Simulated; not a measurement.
# K9Ag9As6, r2SCAN: a self-consistent calculation at fixed positions

Program: an electronic-structure code (development build), plane waves with its own PAW datasets. The cell is a slab in vacuum. It was generated, and needn't be a real material.

## Input

Lengths are in Å, energies in eV and positions fractional. Keys for the starting density, mixing and convergence are left out.

```yaml
crystal:
  lattice:
    - [6.007644, 0.0, 0.0]
    - [2.985333, -5.173713, 0.0]
    - [0.0, 0.0, 30.096945]
  atoms:
    - { symbol: K, position: [0.285405, 0.283745, 0.153358] }
    - { symbol: K, position: [0.967297, 0.921018, 0.391378] }
    - { symbol: K, position: [0.632172, 0.58051, 0.629463] }
    - { symbol: Ag, position: [0.444814, 0.459887, 0.030407] }
    - { symbol: Ag, position: [0.130896, 0.103697, 0.270976] }
    - { symbol: Ag, position: [0.802627, 0.751307, 0.51102] }
    - { symbol: Ag, position: [0.45329, 0.96125, 0.030999] }
    - { symbol: Ag, position: [0.122477, 0.605412, 0.270793] }
    - { symbol: Ag, position: [0.787273, 0.260273, 0.507718] }
    - { symbol: Ag, position: [0.945263, 0.465278, 0.030122] }
    - { symbol: Ag, position: [0.632879, 0.111286, 0.26948] }
    - { symbol: Ag, position: [0.308095, 0.746824, 0.511433] }
    - { symbol: K, position: [0.947838, 0.955718, 0.098384] }
    - { symbol: K, position: [0.625318, 0.598768, 0.335599] }
    - { symbol: K, position: [0.289499, 0.246949, 0.575185] }
    - { symbol: K, position: [0.620236, 0.604416, 0.202657] }
    - { symbol: K, position: [0.283173, 0.264827, 0.44336] }
    - { symbol: K, position: [0.964035, 0.912915, 0.682442] }
    - { symbol: As, position: [0.620453, 0.619781, 0.094094] }
    - { symbol: As, position: [0.282278, 0.268777, 0.332582] }
    - { symbol: As, position: [0.959638, 0.919569, 0.572691] }
    - { symbol: As, position: [0.945214, 0.952544, 0.207972] }
    - { symbol: As, position: [0.643071, 0.57245, 0.44698] }
    - { symbol: As, position: [0.312899, 0.243666, 0.68703] }
kpoints:
  mp_grid: { grid: [4, 4, 1], shift: [0.5, 0.5, 0.0] }
magnetization:
  spin_polarized: false
scf:
  occupations: { method: fermi_dirac, width: 0.0129 }
  lower_state_search: "off"
hamiltonian:
  pseudopotentials: { kind: paw }
  xc: r2scan
basis:
  ecutwfc: 500
```

## Result

- Free energy: -111510.7978 eV per cell, -4646.2832 eV per atom (its zero depends on the PAW datasets)
- Energy extrapolated to zero smearing: -111510.7824 eV per cell
- Valence electrons: 342
- k-points at the start of the run: 8
- Spin: not polarised

Electrons near each atom are the smooth valence density's integral over a sphere (radii in Å: K 1.40, Ag 1.40, As 1.40). The spheres may overlap, only waves up to 11 Å⁻¹ are summed, and the values aren't ionic charges.

| Atom | Electrons |
|---|---|
| K 1 | 7.80 |
| K 2 | 7.80 |
| K 3 | 7.80 |
| Ag 4 | 17.98 |
| Ag 5 | 18.15 |
| Ag 6 | 18.13 |
| Ag 7 | 17.98 |
| Ag 8 | 18.11 |
| Ag 9 | 18.15 |
| Ag 10 | 17.99 |
| Ag 11 | 18.14 |
| Ag 12 | 18.10 |
| K 13 | 7.84 |
| K 14 | 7.84 |
| K 15 | 7.84 |
| K 16 | 7.84 |
| K 17 | 7.84 |
| K 18 | 7.82 |
| As 19 | 14.07 |
| As 20 | 14.14 |
| As 21 | 14.10 |
| As 22 | 14.15 |
| As 23 | 14.15 |
| As 24 | 13.75 |

Long-wave Fourier components of the smooth valence density, as its integral over the cell times exp(-iG·r), in electrons:

| h k l | d, Å | Re | Im |
|---|---|---|---|
| 0 0 1 | 30.097 | -55.2 | -102 |
| 0 0 2 | 15.049 | 44.6 | -56.9 |
| 0 0 3 | 10.032 | 21.0 | 15.3 |
| 0 0 4 | 7.524 | 94.4 | -58.7 |
| 0 0 5 | 6.019 | -49.6 | -66.6 |
| 1 0 0 | 5.204 | -0.01 | 1.69 |
| 1 1 0 | 5.187 | -1.14 | 2.64 |
| 0 1 0 | 5.174 | -3.44 | 0.80 |
| 1 0 1 | 5.127 | -22.3 | -12.9 |
| 1 0 -1 | 5.127 | -21.1 | -3.71 |
| 1 1 1 | 5.112 | -18.6 | -12.6 |
| 1 1 -1 | 5.112 | -22.5 | -9.43 |
| 0 1 1 | 5.099 | -19.5 | -7.52 |
| 0 1 -1 | 5.099 | -12.0 | -5.96 |

This state isn't known to be the ground state.
